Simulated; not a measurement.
# YRu2Si2, a composed functional: a self-consistent calculation at fixed positions

Program: an electronic-structure code (development build), plane waves with its own PAW datasets. The cell is strained, with displaced atoms. It was generated, and needn't be a real material.

## Input

Lengths are in Å, energies in eV and positions fractional. Keys for the starting density, mixing and convergence are left out.

```yaml
crystal:
  lattice:
    - [-0.000166, 4.170262, 1.8e-05]
    - [4.181056, -0.000166, 0.000713]
    - [2.089627, 2.085027, -4.783321]
  atoms:
    - { symbol: "Y", position: [0.99441, 0.992856, 0.004669] }
    - { symbol: Ru, position: [0.762108, 0.260156, 0.512707], spin: 2.0 }
    - { symbol: Ru, position: [0.261564, 0.753476, 0.514118], spin: 2.0 }
    - { symbol: Si, position: [0.387019, 0.364441, 0.251905] }
    - { symbol: Si, position: [0.609281, 0.61309, 0.749304] }
kpoints:
  mp_grid: { grid: [3, 3, 2], shift: [0, 0, 0] }
magnetization:
  spin_polarized: true
scf:
  occupations: { method: fermi_dirac }
hamiltonian:
  pseudopotentials: { kind: paw }
  xc:
    exchange: pbe
    correlation: pbe
    exx: { coeff: 0.124, omega: 0.149 }
basis:
  ecutwfc: 420
```

## Result

The hybrid ran on the mesh above. Its free energy and density were then corrected to a 5×5×4 mesh, by adding the change that a PBE run showed between the two meshes.

- Free energy: -16885.5021 eV per cell, -3377.1004 eV per atom (its zero depends on the PAW datasets)
- Valence electrons: 51
- k-points at the start of the run: 10
- Spin: collinear, with every site's spin moment under 0.01 μB

Electrons near each atom are the smooth valence density's integral over a sphere (radii in Å: Y 1.40, Ru 1.40, Si 1.40). The spheres may overlap, only waves up to 11 Å⁻¹ are summed, and the values aren't ionic charges.

| Atom | Electrons |
|---|---|
| Y 1 | 8.82 |
| Ru 2 | 15.45 |
| Ru 3 | 15.47 |
| Si 4 | 3.86 |
| Si 5 | 4.11 |

Long-wave Fourier components of the smooth valence density, as its integral over the cell times exp(-iG·r), in electrons:

| h k l | d, Å | Re | Im |
|---|---|---|---|
| 0 0 1 | 4.784 | -18.2 | 1.98 |
| 0 1 0 | 3.832 | 3.54 | 0.14 |
| 0 1 1 | 3.831 | 4.48 | -0.12 |
| 1 0 0 | 3.823 | 3.85 | 0.21 |
| 1 0 1 | 3.823 | 4.39 | 0.01 |
| 1 -1 0 | 2.953 | -11.9 | 0.43 |
| 1 1 1 | 2.953 | -11.5 | 4.32 |
| 0 1 -1 | 2.536 | 5.44 | 0.40 |
| 0 1 2 | 2.535 | 4.84 | 0.05 |
| 1 0 -1 | 2.533 | 4.85 | 0.29 |
| 1 0 2 | 2.533 | 4.98 | -0.06 |
| 1 -1 1 | 2.513 | 19.9 | -2.00 |
| 1 1 0 | 2.513 | 20.1 | -1.58 |
| 1 -1 -1 | 2.512 | 20.2 | 0.92 |

This state isn't known to be the ground state.
